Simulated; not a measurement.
# Ag2Se4Fe2, r2SCAN: a self-consistent calculation at fixed positions

Program: an electronic-structure code (development build), plane waves with its own PAW datasets. The cell is a known structure type with other elements put in, at an estimated volume. It was generated, and needn't be a real material.

## Input

Lengths are in Å, energies in eV and positions fractional. Keys for the starting density, mixing and convergence are left out.

```yaml
crystal:
  lattice:
    - [0.0, 5.87539, 0.0]
    - [5.87539, 0.0, 0.0]
    - [2.937695, 2.937695, -5.345982]
  atoms:
    - { symbol: Ag, position: [0.0, 0.0, 0.0] }
    - { symbol: Ag, position: [0.75, 0.25, 0.5] }
    - { symbol: Se, position: [0.375, 0.415, 0.75] }
    - { symbol: Se, position: [0.585, 0.125, 0.25] }
    - { symbol: Se, position: [0.875, 0.835, 0.75] }
    - { symbol: Se, position: [0.165, 0.625, 0.25] }
    - { symbol: Fe, position: [0.5, 0.5, 0.0] }
    - { symbol: Fe, position: [0.25, 0.75, 0.5] }
kpoints:
  mp_grid: { grid: [4, 4, 4], shift: [0.0, 0.0, 0.0] }
magnetization:
  spin_polarized: false
scf:
  occupations: { method: gaussian, width: 0.0193 }
  lower_state_search: "off"
hamiltonian:
  pseudopotentials: { kind: paw }
  xc: r2scan
basis:
  ecutwfc: 500
```

## Result

- Free energy: -46091.3921 eV per cell, -5761.4240 eV per atom (its zero depends on the PAW datasets)
- Energy extrapolated to zero smearing: -46091.3918 eV per cell
- Valence electrons: 134
- k-points at the start of the run: 13
- Spin: not polarised

Electrons near each atom are the smooth valence density's integral over a sphere (radii in Å: Ag 1.40, Se 1.40, Fe 1.40). The spheres may overlap, only waves up to 11 Å⁻¹ are summed, and the values aren't ionic charges.

| Atom | Electrons |
|---|---|
| Ag 1 | 18.06 |
| Ag 2 | 18.06 |
| Se 3 | 15.16 |
| Se 4 | 15.16 |
| Se 5 | 15.16 |
| Se 6 | 15.16 |
| Fe 7 | 15.74 |
| Fe 8 | 15.74 |

Long-wave Fourier components of the smooth valence density, as the integral over the cell of the density times exp(-iG·r), in electrons:

| h k l | d, Å | Re | Im |
|---|---|---|---|
| 0 1 0 | 5.149 | -2.59 | 2.59 |
| 0 1 1 | 5.149 | -2.59 | -2.59 |
| 1 0 0 | 5.149 | -2.59 | -2.59 |
| 1 0 1 | 5.149 | -2.59 | 2.59 |
| 1 1 0 | 3.280 | 50.7 | 44.4 |
| 1 1 2 | 3.280 | 50.7 | -44.4 |
| 1 -1 1 | 3.280 | 50.7 | 44.4 |
| 1 -1 -1 | 3.280 | 50.7 | -44.4 |
| 0 1 2 | 3.047 | 5.17 | -5.17 |
| 0 1 -1 | 3.047 | 5.17 | 5.17 |
| 1 0 2 | 3.047 | 5.17 | 5.17 |
| 1 0 -1 | 3.047 | 5.17 | -5.17 |
| 0 2 1 | 2.938 | 7.26 | 0.00 |
| 2 0 1 | 2.938 | 7.26 | 0.00 |

This state isn't known to be the ground state. Spin polarisation was switched off, and a magnetic state may lie much lower.
